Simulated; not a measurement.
# HgSnCu2S4, r2SCAN with spin-orbit coupling: a self-consistent calculation at fixed positions

Program: an electronic-structure code (development build), plane waves with its own PAW datasets. The cell is strained, with displaced atoms. It was generated, and needn't be a real material.

## Input

Lengths are in Å, energies in eV and positions fractional. Keys for the starting density, mixing and convergence are left out.

```yaml
crystal:
  lattice:
    - [-0.009675, 5.798384, 0.080374]
    - [5.639756, -0.009675, -0.030808]
    - [2.845021, 2.816138, -5.551873]
  atoms:
    - { symbol: Hg, position: [0.0227, 0.996229, 0.979225] }
    - { symbol: Sn, position: [0.49471, 0.519728, 0.001083] }
    - { symbol: Cu, position: [0.239617, 0.74583, 0.510976], spin: 1, spin_axis: [0.41566, 0.41144, -0.81114] }
    - { symbol: Cu, position: [0.741675, 0.250457, 0.4894], spin: 1, spin_axis: [0.41566, 0.41144, -0.81114] }
    - { symbol: S, position: [0.586145, 0.601149, 0.291402] }
    - { symbol: S, position: [0.388114, 0.868932, 0.72679] }
    - { symbol: S, position: [0.108093, 0.142676, 0.290381] }
    - { symbol: S, position: [0.865883, 0.402299, 0.725036] }
kpoints:
  mp_grid: { grid: [4, 4, 3], shift: [0.5, 0.5, 0.5] }
magnetization:
  noncollinear: true
  spin_orbit: true
scf:
  occupations: { method: fermi_dirac, width: 0.0728 }
hamiltonian:
  pseudopotentials: { kind: paw_fr }
  xc: r2scan
basis:
  ecutwfc: 500
```

## Result

- Free energy: -36715.1989 eV per cell, -4589.3999 eV per atom (its zero depends on the PAW datasets)
- Energy extrapolated to zero smearing: -36715.1981 eV per cell
- Valence electrons: 96
- k-points at the start of the run: 48
- Spin: spinor wavefunctions, with every site's spin moment under 0.01 μB

Electrons near each atom are the smooth valence density's integral over a sphere (radii in Å: Hg 1.40, Sn 1.40, Cu 1.40, S 1.32). The spheres may overlap, only waves up to 11 Å⁻¹ are summed, and the values aren't ionic charges.

| Atom | Electrons |
|---|---|
| Hg 1 | 18.50 |
| Sn 2 | 12.25 |
| Cu 3 | 18.53 |
| Cu 4 | 18.58 |
| S 5 | 5.36 |
| S 6 | 5.45 |
| S 7 | 5.33 |
| S 8 | 5.30 |

Long-wave Fourier components of the smooth valence density, as its integral over the cell times exp(-iG·r), in electrons:

| h k l | d, Å | Re | Im |
|---|---|---|---|
| 0 0 1 | 5.575 | -10.1 | 2.34 |
| 1 0 0 | 5.203 | 4.91 | -2.79 |
| 1 0 1 | 5.085 | 6.88 | -0.45 |
| 0 1 1 | 5.054 | 2.50 | 4.23 |
| 0 1 0 | 5.011 | 3.71 | 1.57 |
| 1 -1 0 | 4.048 | -7.70 | -1.71 |
| 1 1 1 | 4.036 | -7.28 | -2.01 |
| 1 -1 -1 | 3.319 | 49.9 | 10.6 |
| 1 1 0 | 3.287 | 52.8 | -12.1 |
| 1 1 2 | 3.251 | 52.1 | 14.4 |
| 1 -1 1 | 3.234 | 52.2 | -9.37 |
| 1 0 -1 | 3.169 | 2.63 | -3.90 |
| 0 1 2 | 3.119 | 8.85 | 4.72 |
| 1 0 2 | 3.090 | 1.41 | 1.06 |

This state isn't known to be the ground state.
